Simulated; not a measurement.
# Hg4Cs4, PBEsol: a self-consistent calculation at fixed positions

Program: an electronic-structure code (development build), plane waves with its own PAW datasets. The cell is a known structure type with other elements put in, at an estimated volume. It was generated, and needn't be a real material.

## Input

Lengths are in Å, energies in eV and positions fractional. Keys for the starting density, mixing and convergence are left out.

```yaml
crystal:
  lattice:
    - [6.396081, 0.0, 0.0]
    - [0.0, 6.396081, 0.0]
    - [0.0, 0.0, 6.396081]
  atoms:
    - { symbol: Hg, position: [0.15, 0.15, 0.15] }
    - { symbol: Hg, position: [0.35, 0.85, 0.65] }
    - { symbol: Hg, position: [0.65, 0.35, 0.85] }
    - { symbol: Hg, position: [0.85, 0.65, 0.35] }
    - { symbol: Cs, position: [0.844, 0.844, 0.844] }
    - { symbol: Cs, position: [0.656, 0.156, 0.344] }
    - { symbol: Cs, position: [0.344, 0.656, 0.156] }
    - { symbol: Cs, position: [0.156, 0.344, 0.656] }
kpoints:
  mp_grid: { grid: [3, 3, 3], shift: [0.5, 0.5, 0.5] }
magnetization:
  spin_polarized: false
scf:
  occupations: { method: fermi_dirac }
  lower_state_search: "off"
hamiltonian:
  pseudopotentials: { kind: paw }
  xc: pbesol
basis:
  ecutwfc: 420
```

## Result

- Free energy: -77015.2834 eV per cell, -9626.9104 eV per atom (its zero depends on the PAW datasets)
- Energy extrapolated to zero smearing: -77015.2376 eV per cell
- Valence electrons: 116
- k-points at the start of the run: 4
- Spin: not polarised

Electrons near each atom are the smooth valence density's integral over a sphere (radii in Å: Hg 1.40, Cs 1.40). The spheres may overlap, only waves up to 11 Å⁻¹ are summed, and the values aren't ionic charges.

| Atom | Electrons |
|---|---|
| Hg 1 | 18.59 |
| Hg 2 | 18.59 |
| Hg 3 | 18.59 |
| Hg 4 | 18.59 |
| Cs 5 | 6.72 |
| Cs 6 | 6.72 |
| Cs 7 | 6.72 |
| Cs 8 | 6.72 |

Long-wave Fourier components of the smooth valence density, as its integral over the cell times exp(-iG·r), in electrons:

| h k l | d, Å | Re | Im |
|---|---|---|---|
| 0 1 1 | 4.523 | 0.00 | -20.9 |
| 0 1 -1 | 4.523 | 0.00 | -20.9 |
| 1 0 1 | 4.523 | 0.00 | -20.9 |
| 1 0 -1 | 4.523 | 0.00 | 20.9 |
| 1 1 0 | 4.523 | 0.00 | -20.9 |
| 1 -1 0 | 4.523 | 0.00 | -20.9 |
| 1 1 1 | 3.693 | 14.6 | 21.1 |
| 1 1 -1 | 3.693 | 14.6 | -21.1 |
| 1 -1 1 | 3.693 | 14.6 | -21.1 |
| 1 -1 -1 | 3.693 | 14.6 | 21.1 |
| 0 0 2 | 3.198 | -21.3 | 0.00 |
| 0 2 0 | 3.198 | -21.3 | 0.00 |
| 2 0 0 | 3.198 | -21.3 | 0.00 |
| 0 1 2 | 2.860 | 0.00 | -21.1 |

This state isn't known to be the ground state.
